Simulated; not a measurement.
# KYbTe2, a composed functional: a self-consistent calculation at fixed positions

Program: an electronic-structure code (development build), plane waves with its own PAW datasets. The cell is a known structure type with other elements put in, then strained and with its atoms displaced. It was generated, and needn't be a real material.

## Input

Lengths are in Å, energies in eV and positions fractional. Keys for the starting density, mixing and convergence are left out.

```yaml
crystal:
  lattice:
    - [4.167643, -0.028122, 0.03709]
    - [-2.108176, 3.636155, 0.062857]
    - [0.084304, -2.242229, 8.021938]
  atoms:
    - { symbol: K, position: [0.036876, 0.009111, 0.990399] }
    - { symbol: Yb, position: [0.502355, 0.031442, 0.515698] }
    - { symbol: Te, position: [0.24355, 0.472637, 0.712494] }
    - { symbol: Te, position: [0.754213, 0.554152, 0.279364] }
kpoints:
  mp_grid: { grid: [5, 5, 3], shift: [0.0, 0.0, 0.5] }
magnetization:
  spin_polarized: false
scf:
  occupations: { method: fermi_dirac }
  lower_state_search: "off"
hamiltonian:
  pseudopotentials: { kind: paw }
  xc: { exchange: { slater: 0.19, pbe: 0.81 }, correlation: pbe }
basis:
  ecutwfc: 420
```

## Result

- Free energy: -29144.7058 eV per cell, -7286.1765 eV per atom (its zero depends on the PAW datasets)
- Energy extrapolated to zero smearing: -29144.6234 eV per cell
- Valence electrons: 65
- k-points at the start of the run: 38
- Spin: not polarised

Electrons near each atom are the smooth valence density's integral over a sphere (radii in Å: K 1.40, Yb 1.40, Te 1.40). The spheres may overlap, only waves up to 11 Å⁻¹ are summed, and the values aren't ionic charges.

| Atom | Electrons |
|---|---|
| K 1 | 7.89 |
| Yb 2 | 22.09 |
| Te 3 | 14.32 |
| Te 4 | 14.18 |

Long-wave Fourier components of the smooth valence density, as its integral over the cell times exp(-iG·r), in electrons:

| h k l | d, Å | Re | Im |
|---|---|---|---|
| 0 0 1 | 8.069 | -20.4 | 2.53 |
| 0 0 2 | 4.035 | 3.38 | -4.07 |
| 1 -1 0 | 3.597 | -7.17 | -3.83 |
| 1 0 0 | 3.570 | -11.6 | -1.09 |
| 0 1 -1 | 3.557 | -13.1 | 1.23 |
| 0 1 0 | 3.510 | 2.56 | -2.10 |
| 1 -1 1 | 3.474 | 2.23 | -1.63 |
| 1 0 -1 | 3.407 | 2.28 | 0.24 |
| 1 0 1 | 3.139 | 40.9 | -2.17 |
| 1 -1 -1 | 3.124 | 38.9 | 4.58 |
| 0 1 -2 | 3.048 | 40.2 | -3.46 |
| 0 1 1 | 2.962 | -2.22 | 4.26 |
| 1 -1 2 | 2.897 | -7.62 | 0.45 |
| 1 0 -2 | 2.834 | -4.35 | -4.81 |

This state isn't known to be the ground state.
